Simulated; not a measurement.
# Ga2B2O6, r2SCAN0: a self-consistent calculation at fixed positions

Program: an electronic-structure code (development build), plane waves with its own PAW datasets. The cell matches entry 1520321 of the Crystallography Open Database, at 1.010 times its volume per atom.

## Input

Lengths are in Å, energies in eV and positions fractional. Keys for the starting density, mixing and convergence are left out.

```yaml
crystal:
  lattice:
    - [2.290524, 3.967299, 0.0]
    - [-2.290524, 3.967299, 0.0]
    - [0.0, -2.644866, 4.741148]
  atoms:
    - { symbol: Ga, position: [0.0, 0.0, 0.0] }
    - { symbol: Ga, position: [0.5, 0.5, 0.5] }
    - { symbol: B, position: [0.25, 0.25, 0.75] }
    - { symbol: B, position: [0.75, 0.75, 0.25] }
    - { symbol: O, position: [0.55201, 0.25, 0.75] }
    - { symbol: O, position: [0.94799, 0.55201, 0.75] }
    - { symbol: O, position: [0.25, 0.94799, 0.75] }
    - { symbol: O, position: [0.44799, 0.75, 0.25] }
    - { symbol: O, position: [0.05201, 0.44799, 0.25] }
    - { symbol: O, position: [0.75, 0.05201, 0.25] }
kpoints:
  mp_grid: { grid: [3, 3, 3], shift: [0, 0, 0] }
magnetization:
  spin_polarized: false
scf:
  occupations: { method: fermi_dirac, width: 0.0104 }
hamiltonian:
  pseudopotentials: { kind: paw }
  xc: r2scan0
basis:
  ecutwfc: 500
```

## Result

The hybrid ran on the mesh above. Its free energy and density were then corrected to a 5×5×4 mesh, by adding the change that an r2SCAN run showed between the two meshes.

- Free energy: -11308.6709 eV per cell, -1130.8671 eV per atom (its zero depends on the PAW datasets)
- Valence electrons: 68
- k-points at the start of the run: 6
- Spin: not polarised

Electrons near each atom are the smooth valence density's integral over a sphere (radii in Å: Ga 1.40, B 1.15, O 0.95). The spheres may overlap, only waves up to 11 Å⁻¹ are summed, and the values aren't ionic charges.

| Atom | Electrons |
|---|---|
| Ga 1 | 12.69 |
| Ga 2 | 12.69 |
| B 3 | 5.21 |
| B 4 | 5.21 |
| O 5 | 5.99 |
| O 6 | 5.99 |
| O 7 | 5.99 |
| O 8 | 5.99 |
| O 9 | 5.99 |
| O 10 | 5.99 |

Long-wave Fourier components of the smooth valence density, as its integral over the cell times exp(-iG·r), in electrons:

| h k l | d, Å | Re | Im |
|---|---|---|---|
| 1 0 -1 | 3.465 | 12.8 | 0.00 |
| 0 1 -1 | 3.465 | 12.8 | 0.00 |
| 1 1 0 | 3.465 | 12.8 | 0.00 |
| 0 1 1 | 2.648 | 21.5 | 0.00 |
| 1 0 1 | 2.648 | 21.5 | 0.00 |
| 1 1 -2 | 2.648 | 21.5 | 0.00 |
| 0 0 2 | 2.371 | -8.46 | 0.00 |
| 1 -1 0 | 2.291 | 6.19 | 0.00 |
| 2 1 -1 | 2.291 | 6.19 | 0.00 |
| 1 2 -1 | 2.291 | 6.19 | 0.00 |
| 1 -1 1 | 2.062 | 16.1 | 0.00 |
| 1 -1 -1 | 2.062 | -16.1 | 0.00 |
| 2 1 -2 | 2.062 | 16.1 | 0.00 |
| 1 2 0 | 2.062 | 16.1 | 0.00 |

This state isn't known to be the ground state.
